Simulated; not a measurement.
# GaCe3, PBE +U: a self-consistent calculation at fixed positions

Program: an electronic-structure code (development build), plane waves with its own PAW datasets. The cell is strained, with displaced atoms. It was generated, and needn't be a real material.

## Input

Lengths are in Å, energies in eV and positions fractional. Keys for the starting density, mixing and convergence are left out.

```yaml
crystal:
  lattice:
    - [5.048254, 0.012167, 0.008296]
    - [0.012167, 5.072488, -0.005836]
    - [0.008296, -0.005836, 5.032659]
  atoms:
    - { symbol: Ga, position: [0.017007, 0.95219, 0.974075], spin: 0.0 }
    - { symbol: Ce, position: [0.046479, 0.504381, 0.543583], spin: 1.0 }
    - { symbol: Ce, position: [0.444395, 0.035867, 0.513723], spin: 1.0 }
    - { symbol: Ce, position: [0.536675, 0.496031, 0.928896], spin: 1.0 }
kpoints:
  mp_grid: { grid: [4, 4, 4], shift: [0.5, 0.0, 0.0] }
magnetization:
  spin_polarized: true
scf:
  occupations: { method: fermi_dirac }
hamiltonian:
  pseudopotentials: { kind: paw }
  xc: pbe
  hubbard:
    projectors: all-electron-ortho-atomic
    sites: [{ species: Ce, l: f, u_eff: 6.52 }]
basis:
  ecutwfc: 420
```

## Result

- Free energy: -23507.5367 eV per cell, -5876.8842 eV per atom (its zero depends on the PAW datasets)
- Energy extrapolated to zero smearing: -23507.4596 eV per cell
- Valence electrons: 49
- k-points at the start of the run: 32
- Spin: collinear
- Total spin moment of the cell: about 3.9 μB

Electrons near each atom are the smooth valence density's integral over a sphere (radii in Å: Ga 1.40, Ce 1.40). The spheres may overlap, only waves up to 11 Å⁻¹ are summed, and the values aren't ionic charges. The spin moments are the program's own, from other spheres that don't overlap.

| Atom | Electrons | Spin moment, μB |
|---|---|---|
| Ga 1 | 11.84 | -0.02 |
| Ce 2 | 9.46 | 1.13 |
| Ce 3 | 9.42 | 1.12 |
| Ce 4 | 9.42 | 1.15 |

Long-wave Fourier components of the smooth valence density, as its integral over the cell times exp(-iG·r), in electrons:

| h k l | d, Å | Re | Im |
|---|---|---|---|
| 0 1 0 | 5.072 | 2.28 | 1.53 |
| 1 0 0 | 5.048 | 3.31 | -4.56 |
| 0 0 1 | 5.033 | 2.38 | 8.38 |
| 1 1 0 | 3.587 | 4.09 | 1.86 |
| 0 1 -1 | 3.577 | 4.40 | 6.06 |
| 1 0 1 | 3.570 | 4.98 | 3.96 |
| 1 -1 0 | 3.570 | 4.27 | -7.06 |
| 0 1 1 | 3.568 | 3.73 | 1.82 |
| 1 0 -1 | 3.558 | 4.46 | 3.60 |
| 1 1 1 | 2.922 | 20.4 | 1.88 |
| 1 1 -1 | 2.920 | 20.9 | -1.70 |
| 1 -1 1 | 2.917 | 20.4 | -1.51 |
| 1 -1 -1 | 2.906 | 18.3 | -4.92 |
| 0 2 0 | 2.536 | 16.1 | 3.24 |

This state isn't known to be the ground state. An open f shell has many self-consistent states, and a run often ends in a higher one.
